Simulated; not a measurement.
# GaNb4S8N, r2SCAN: a self-consistent calculation at fixed positions

Program: an electronic-structure code (development build), plane waves with its own PAW datasets. The cell is a crystal's, with a point defect. It was generated, and needn't be a real material.

## Input

Lengths are in Å, energies in eV and positions fractional. Keys for the starting density, mixing and convergence are left out.

```yaml
crystal:
  lattice:
    - [0.101679, 4.86311, 4.776546]
    - [4.9573, 0.016664, 4.861561]
    - [4.953097, 4.943922, 0.020867]
  atoms:
    - { symbol: Ga, position: [0.986567, 0.00433, 0.000192] }
    - { symbol: Nb, position: [0.607594, 0.607649, 0.615711] }
    - { symbol: Nb, position: [0.188508, 0.593245, 0.610614] }
    - { symbol: Nb, position: [0.608539, 0.593749, 0.18074] }
    - { symbol: Nb, position: [0.595349, 0.182811, 0.609839] }
    - { symbol: S, position: [0.359945, 0.362241, 0.363456] }
    - { symbol: S, position: [0.899316, 0.357403, 0.379986] }
    - { symbol: S, position: [0.384796, 0.369045, 0.87849] }
    - { symbol: S, position: [0.384051, 0.895976, 0.362608] }
    - { symbol: S, position: [0.863038, 0.868527, 0.881893] }
    - { symbol: S, position: [0.391301, 0.869042, 0.864434] }
    - { symbol: S, position: [0.868321, 0.865806, 0.411364] }
    - { symbol: S, position: [0.864487, 0.40389, 0.856517] }
    - { symbol: "N", position: [0.141002, 0.580538, 0.139683] }
kpoints:
  mp_grid: { grid: [3, 3, 3], shift: [0.0, 0.0, 0.0] }
magnetization:
  spin_polarized: false
scf:
  occupations: { method: cold, width: 0.0142 }
  lower_state_search: "off"
hamiltonian:
  pseudopotentials: { kind: paw }
  xc: r2scan
basis:
  ecutwfc: 500
```

## Result

- Free energy: -29683.6946 eV per cell, -2120.2639 eV per atom (its zero depends on the PAW datasets)
- Energy extrapolated to zero smearing: -29683.6946 eV per cell
- Valence electrons: 118
- k-points at the start of the run: 14
- Spin: not polarised

Electrons near each atom are the smooth valence density's integral over a sphere (radii in Å: Ga 1.40, Nb 1.40, S 1.32, N 1.02). The spheres may overlap, only waves up to 11 Å⁻¹ are summed, and the values aren't ionic charges.

| Atom | Electrons |
|---|---|
| Ga 1 | 12.51 |
| Nb 2 | 11.77 |
| Nb 3 | 11.72 |
| Nb 4 | 11.60 |
| Nb 5 | 11.77 |
| S 6 | 5.62 |
| S 7 | 5.62 |
| S 8 | 5.88 |
| S 9 | 5.57 |
| S 10 | 5.59 |
| S 11 | 5.58 |
| S 12 | 5.56 |
| S 13 | 5.65 |
| N 14 | 4.44 |

Long-wave Fourier components of the smooth valence density, as its integral over the cell times exp(-iG·r), in electrons:

| h k l | d, Å | Re | Im |
|---|---|---|---|
| 1 1 1 | 5.674 | -3.98 | -6.17 |
| 0 1 0 | 5.651 | -13.8 | 10.4 |
| 0 0 1 | 5.642 | -6.19 | 8.24 |
| 1 0 0 | 5.519 | -7.46 | 7.27 |
| 0 1 1 | 4.903 | 16.3 | 3.87 |
| 1 0 1 | 4.894 | 16.2 | -3.46 |
| 1 1 0 | 4.807 | 15.7 | 5.20 |
| 1 1 2 | 3.499 | 14.7 | 1.40 |
| 1 2 1 | 3.471 | 7.73 | 1.30 |
| 0 1 -1 | 3.453 | 8.37 | 0.32 |
| 1 -1 0 | 3.429 | 8.89 | 2.03 |
| 2 1 1 | 3.407 | 14.9 | 1.97 |
| 1 0 -1 | 3.395 | 14.9 | 2.21 |
| 1 2 2 | 2.982 | 12.2 | -7.37 |

This state isn't known to be the ground state.
